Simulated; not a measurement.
# Cu2La2Se2O2, PBE +U: a self-consistent calculation at fixed positions

Program: an electronic-structure code (development build), plane waves with its own PAW datasets. The cell is strained, with displaced atoms. It was generated, and needn't be a real material.

## Input

Lengths are in Å, energies in eV and positions fractional. Keys for the starting density, mixing and convergence are left out.

```yaml
crystal:
  lattice:
    - [4.125437, -0.083619, -0.013285]
    - [-0.083619, 4.141787, 0.100958]
    - [-0.028736, 0.21838, 8.859188]
  atoms:
    - { symbol: Cu, position: [0.275306, 0.750958, 0.489819] }
    - { symbol: Cu, position: [0.738888, 0.234977, 0.509898] }
    - { symbol: La, position: [0.232733, 0.267119, 0.12551] }
    - { symbol: La, position: [0.710205, 0.764605, 0.863159] }
    - { symbol: Se, position: [0.282163, 0.27538, 0.68893] }
    - { symbol: Se, position: [0.745449, 0.736376, 0.331838] }
    - { symbol: O, position: [0.249637, 0.743737, 0.990971] }
    - { symbol: O, position: [0.758913, 0.331776, 0.994792] }
kpoints:
  mp_grid: { grid: [5, 4, 2], shift: [0.0, 0.0, 0.0] }
magnetization:
  spin_polarized: true
scf:
  occupations: { method: fermi_dirac }
hamiltonian:
  pseudopotentials: { kind: paw }
  xc: pbe
  hubbard:
    projectors: all-electron-ortho-atomic
    sites:
      - { species: Cu, l: d, u_eff: 3.91 }
      - { species: O, l: p, u_eff: 4.04 }
      - { species: Se, l: p, u_eff: 0.0 }
    v: [{ species: [Cu, Se], l: [d, p], v: 1.15, r_cut: 2.886 }]
basis:
  ecutwfc: 420
```

## Result

- Free energy: -37829.5103 eV per cell, -4728.6888 eV per atom (its zero depends on the PAW datasets)
- Energy extrapolated to zero smearing: -37829.5102 eV per cell
- Valence electrons: 104
- k-points at the start of the run: 22
- Spin: collinear, with every site's spin moment under 0.01 μB

Electrons near each atom are the smooth valence density's integral over a sphere (radii in Å: Cu 1.40, La 1.40, Se 1.40, O 0.95). The spheres may overlap, only waves up to 11 Å⁻¹ are summed, and the values aren't ionic charges.

| Atom | Electrons |
|---|---|
| Cu 1 | 18.44 |
| Cu 2 | 18.41 |
| La 3 | 8.23 |
| La 4 | 8.40 |
| Se 5 | 15.08 |
| Se 6 | 15.12 |
| O 7 | 5.80 |
| O 8 | 5.82 |

Long-wave Fourier components of the smooth valence density, as its integral over the cell times exp(-iG·r), in electrons:

| h k l | d, Å | Re | Im |
|---|---|---|---|
| 0 0 1 | 8.851 | -25.1 | 1.86 |
| 0 0 2 | 4.426 | 26.5 | 3.14 |
| 0 1 0 | 4.136 | -4.43 | 0.91 |
| 1 0 0 | 4.123 | -7.28 | 0.28 |
| 0 1 1 | 3.819 | 12.7 | -1.24 |
| 1 0 -1 | 3.744 | -7.66 | 1.32 |
| 1 0 1 | 3.730 | 16.8 | -5.42 |
| 0 1 -1 | 3.679 | -19.0 | -1.02 |
| 0 1 2 | 3.098 | -28.9 | 3.15 |
| 1 0 -2 | 3.024 | 19.8 | 2.00 |
| 1 0 2 | 3.009 | -22.0 | 1.32 |
| 1 -1 0 | 2.980 | -8.34 | 1.82 |
| 0 1 -2 | 2.951 | 28.9 | 1.31 |
| 0 0 3 | 2.950 | -4.99 | -3.64 |

This state isn't known to be the ground state.
